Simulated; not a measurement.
# Hg2F4O6Cr2Ce2, PBE: a self-consistent calculation at fixed positions

Program: an electronic-structure code (development build), plane waves with its own PAW datasets. The cell is a stack of two films. It was generated, and needn't be a real material.

## Input

Lengths are in Å, energies in eV and positions fractional. Keys for the starting density, mixing and convergence are left out.

```yaml
crystal:
  lattice:
    - [3.876328, -0.046008, -0.071814]
    - [-0.046008, 3.880525, 0.120573]
    - [-0.259642, 0.435933, 13.96137]
  atoms:
    - { symbol: Hg, position: [0.417788, 0.513424, 0.052923] }
    - { symbol: Hg, position: [0.892089, 0.02755, 0.248878] }
    - { symbol: F, position: [0.891935, 0.478632, 0.15258] }
    - { symbol: F, position: [0.420039, 0.996897, 0.334009] }
    - { symbol: F, position: [0.411027, 0.991269, 0.158244] }
    - { symbol: F, position: [0.90097, 0.511213, 0.347349] }
    - { symbol: O, position: [0.277036, 0.916886, 0.507253] }
    - { symbol: O, position: [0.288487, 0.976002, 0.772283] }
    - { symbol: O, position: [0.300351, 0.434319, 0.651305] }
    - { symbol: O, position: [0.288516, 0.420249, 0.915828] }
    - { symbol: O, position: [0.770225, 0.424315, 0.508236] }
    - { symbol: O, position: [0.788023, 0.430811, 0.787565] }
    - { symbol: Cr, position: [0.279572, 0.441894, 0.493166] }
    - { symbol: Cr, position: [0.248634, 0.431351, 0.779217] }
    - { symbol: Ce, position: [0.792092, 0.915464, 0.65378] }
    - { symbol: Ce, position: [0.767432, 0.921345, 0.908412] }
kpoints:
  mp_grid: { grid: [5, 5, 2], shift: [0.0, 0.5, 0.5] }
magnetization:
  spin_polarized: false
scf:
  occupations: { method: fermi_dirac }
  lower_state_search: "off"
hamiltonian:
  pseudopotentials: { kind: paw }
  xc: pbe
basis:
  ecutwfc: 420
```

## Result

- Free energy: -54171.9016 eV per cell, -3385.7439 eV per atom (its zero depends on the PAW datasets)
- Energy extrapolated to zero smearing: -54171.5294 eV per cell
- Valence electrons: 156
- k-points at the start of the run: 25
- Spin: not polarised

Electrons near each atom are the smooth valence density's integral over a sphere (radii in Å: Hg 1.40, F 0.96, O 0.95, Cr 1.40, Ce 1.40). The spheres may overlap, only waves up to 11 Å⁻¹ are summed, and the values aren't ionic charges.

| Atom | Electrons |
|---|---|
| Hg 1 | 18.71 |
| Hg 2 | 18.47 |
| F 3 | 6.68 |
| F 4 | 6.64 |
| F 5 | 6.66 |
| F 6 | 6.61 |
| O 7 | 5.59 |
| O 8 | 5.76 |
| O 9 | 5.70 |
| O 10 | 5.72 |
| O 11 | 5.58 |
| O 12 | 5.77 |
| Cr 13 | 13.70 |
| Cr 14 | 15.26 |
| Ce 15 | 9.23 |
| Ce 16 | 9.33 |

Long-wave Fourier components of the smooth valence density, as its integral over the cell times exp(-iG·r), in electrons:

| h k l | d, Å | Re | Im |
|---|---|---|---|
| 0 0 1 | 13.934 | 2.73 | -0.73 |
| 0 0 2 | 6.967 | -11.6 | -3.45 |
| 0 0 3 | 4.645 | -13.7 | -4.22 |
| 0 1 0 | 3.874 | -17.2 | -8.61 |
| 1 0 0 | 3.874 | -4.74 | -14.9 |
| 0 1 1 | 3.793 | -3.19 | -14.5 |
| 1 0 -1 | 3.767 | -26.0 | 8.41 |
| 1 0 1 | 3.698 | 5.23 | -3.99 |
| 0 1 -1 | 3.675 | -7.36 | 19.7 |
| 0 0 4 | 3.484 | 20.7 | -12.3 |
| 0 1 2 | 3.478 | -25.0 | 8.46 |
| 1 0 -2 | 3.438 | -20.4 | -21.2 |
| 1 0 2 | 3.335 | -21.7 | -6.85 |
| 0 1 -2 | 3.301 | -29.5 | 0.77 |

This state isn't known to be the ground state.
